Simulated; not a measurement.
# Pt4Tm2, PBE: a self-consistent calculation at fixed positions

Program: an electronic-structure code (development build), plane waves with its own PAW datasets. The cell is a known structure type with other elements put in, at an estimated volume. It was generated, and needn't be a real material.

## Input

Lengths are in Å, energies in eV and positions fractional. Keys for the starting density, mixing and convergence are left out.

```yaml
crystal:
  lattice:
    - [-5.653642, 0.0, 0.0]
    - [0.0, 0.0, 4.159465]
    - [0.0, 4.886362, 2.079732]
  atoms:
    - { symbol: Pt, position: [0.75, 0.62, 0.76] }
    - { symbol: Pt, position: [0.25, 0.38, 0.24] }
    - { symbol: Pt, position: [0.0, 0.0, 0.0] }
    - { symbol: Pt, position: [0.5, 0.0, 0.0] }
    - { symbol: Tm, position: [0.75, 0.33, 0.34] }
    - { symbol: Tm, position: [0.25, 0.67, 0.66] }
kpoints:
  mp_grid: { grid: [3, 5, 4], shift: [0.0, 0.0, 0.5] }
magnetization:
  spin_polarized: false
scf:
  occupations: { method: methfessel_paxton, width: 0.0176 }
  lower_state_search: "off"
hamiltonian:
  pseudopotentials: { kind: paw }
  xc: pbe
basis:
  ecutwfc: 420
```

## Result

- Free energy: -75919.4728 eV per cell, -12653.2455 eV per atom (its zero depends on the PAW datasets)
- Energy extrapolated to zero smearing: -75919.4726 eV per cell
- Valence electrons: 118
- k-points at the start of the run: 20
- Spin: not polarised

Electrons near each atom are the smooth valence density's integral over a sphere (radii in Å: Pt 1.40, Tm 1.40). The spheres may overlap, only waves up to 11 Å⁻¹ are summed, and the values aren't ionic charges.

| Atom | Electrons |
|---|---|
| Pt 1 | 17.04 |
| Pt 2 | 17.04 |
| Pt 3 | 16.99 |
| Pt 4 | 16.99 |
| Tm 5 | 21.00 |
| Tm 6 | 21.00 |

Long-wave Fourier components of the smooth valence density, as its integral over the cell times exp(-iG·r), in electrons:

| h k l | d, Å | Re | Im |
|---|---|---|---|
| 0 0 1 | 4.886 | 10.5 | 0.00 |
| 0 1 0 | 3.827 | -10.1 | 0.00 |
| 0 1 1 | 3.827 | -10.1 | 0.00 |
| 1 0 1 | 3.697 | 4.05 | 0.00 |
| 1 0 -1 | 3.697 | -4.05 | 0.00 |
| 1 1 0 | 3.169 | 12.8 | 0.00 |
| 1 -1 0 | 3.169 | -12.8 | 0.00 |
| 1 1 1 | 3.169 | -12.8 | 0.00 |
| 1 -1 -1 | 3.169 | 12.8 | 0.00 |
| 2 0 0 | 2.827 | -30.4 | 0.00 |
| 0 1 2 | 2.565 | 58.5 | 0.00 |
| 0 1 -1 | 2.565 | 58.5 | 0.00 |
| 2 0 1 | 2.447 | 31.0 | 0.00 |
| 2 0 -1 | 2.447 | 31.0 | 0.00 |

This state isn't known to be the ground state.
